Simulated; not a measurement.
# Sr6Ge4N4, PBE: a self-consistent calculation at fixed positions

Program: an electronic-structure code (development build), plane waves with its own PAW datasets. The cell is strained, with displaced atoms. It was generated, and needn't be a real material.

## Input

Lengths are in Å, energies in eV and positions fractional. Keys for the starting density, mixing and convergence are left out.

```yaml
crystal:
  lattice:
    - [9.622786, -0.10386, -0.01037]
    - [-0.044651, 3.736886, 0.054908]
    - [-3.930609, 0.168429, 8.899731]
  atoms:
    - { symbol: Sr, position: [0.343415, 0.294902, 0.955245] }
    - { symbol: Sr, position: [0.677716, 0.689769, 0.043437] }
    - { symbol: Sr, position: [0.53009, 0.221513, 0.668221] }
    - { symbol: Sr, position: [0.48217, 0.83469, 0.330525] }
    - { symbol: Sr, position: [0.117693, 0.230914, 0.365439] }
    - { symbol: Sr, position: [0.885771, 0.739959, 0.643421] }
    - { symbol: Ge, position: [0.759709, 0.21928, 0.359929] }
    - { symbol: Ge, position: [0.220541, 0.701809, 0.659126] }
    - { symbol: Ge, position: [0.924514, 0.240498, 0.943459] }
    - { symbol: Ge, position: [0.086821, 0.73603, 0.061981] }
    - { symbol: "N", position: [0.695312, 0.24778, 0.505702] }
    - { symbol: "N", position: [0.309083, 0.717472, 0.482235] }
    - { symbol: "N", position: [0.556818, 0.297875, 0.177201] }
    - { symbol: "N", position: [0.435151, 0.786266, 0.832446] }
kpoints:
  mp_grid: { grid: [2, 5, 2], shift: [0.0, 0.0, 0.5] }
magnetization:
  spin_polarized: false
scf:
  occupations: { method: fermi_dirac }
  lower_state_search: "off"
hamiltonian:
  pseudopotentials: { kind: paw }
  xc: pbe
basis:
  ecutwfc: 420
```

## Result

- Free energy: -39988.2722 eV per cell, -2856.3052 eV per atom (its zero depends on the PAW datasets)
- Energy extrapolated to zero smearing: -39988.2310 eV per cell
- Valence electrons: 136
- k-points at the start of the run: 10
- Spin: not polarised

Electrons near each atom are the smooth valence density's integral over a sphere (radii in Å: Sr 1.40, Ge 1.40, N 1.02). The spheres may overlap, only waves up to 11 Å⁻¹ are summed, and the values aren't ionic charges.

| Atom | Electrons |
|---|---|
| Sr 1 | 8.22 |
| Sr 2 | 8.13 |
| Sr 3 | 8.07 |
| Sr 4 | 8.13 |
| Sr 5 | 8.10 |
| Sr 6 | 8.12 |
| Ge 7 | 13.52 |
| Ge 8 | 12.89 |
| Ge 9 | 13.03 |
| Ge 10 | 12.99 |
| N 11 | 4.91 |
| N 12 | 4.64 |
| N 13 | 4.77 |
| N 14 | 4.72 |

Long-wave Fourier components of the smooth valence density, as its integral over the cell times exp(-iG·r), in electrons:

| h k l | d, Å | Re | Im |
|---|---|---|---|
| 0 0 1 | 8.893 | 1.07 | 0.33 |
| 1 0 0 | 8.798 | 0.84 | 0.27 |
| 1 0 -1 | 8.106 | -1.29 | -3.47 |
| 1 0 1 | 5.277 | 21.8 | -0.08 |
| 1 0 -2 | 4.833 | 24.0 | 4.50 |
| 2 0 -1 | 4.787 | 38.7 | 2.24 |
| 0 0 2 | 4.446 | 16.0 | 1.45 |
| 2 0 0 | 4.399 | -2.74 | -3.11 |
| 2 0 -2 | 4.053 | 14.0 | 2.65 |
| 0 1 0 | 3.735 | -1.96 | -1.26 |
| 0 1 1 | 3.480 | -15.9 | -2.13 |
| 1 -1 0 | 3.449 | -27.5 | 2.40 |
| 1 0 2 | 3.446 | 3.77 | -0.18 |
| 1 -1 -1 | 3.438 | 12.6 | -1.63 |

This state isn't known to be the ground state.
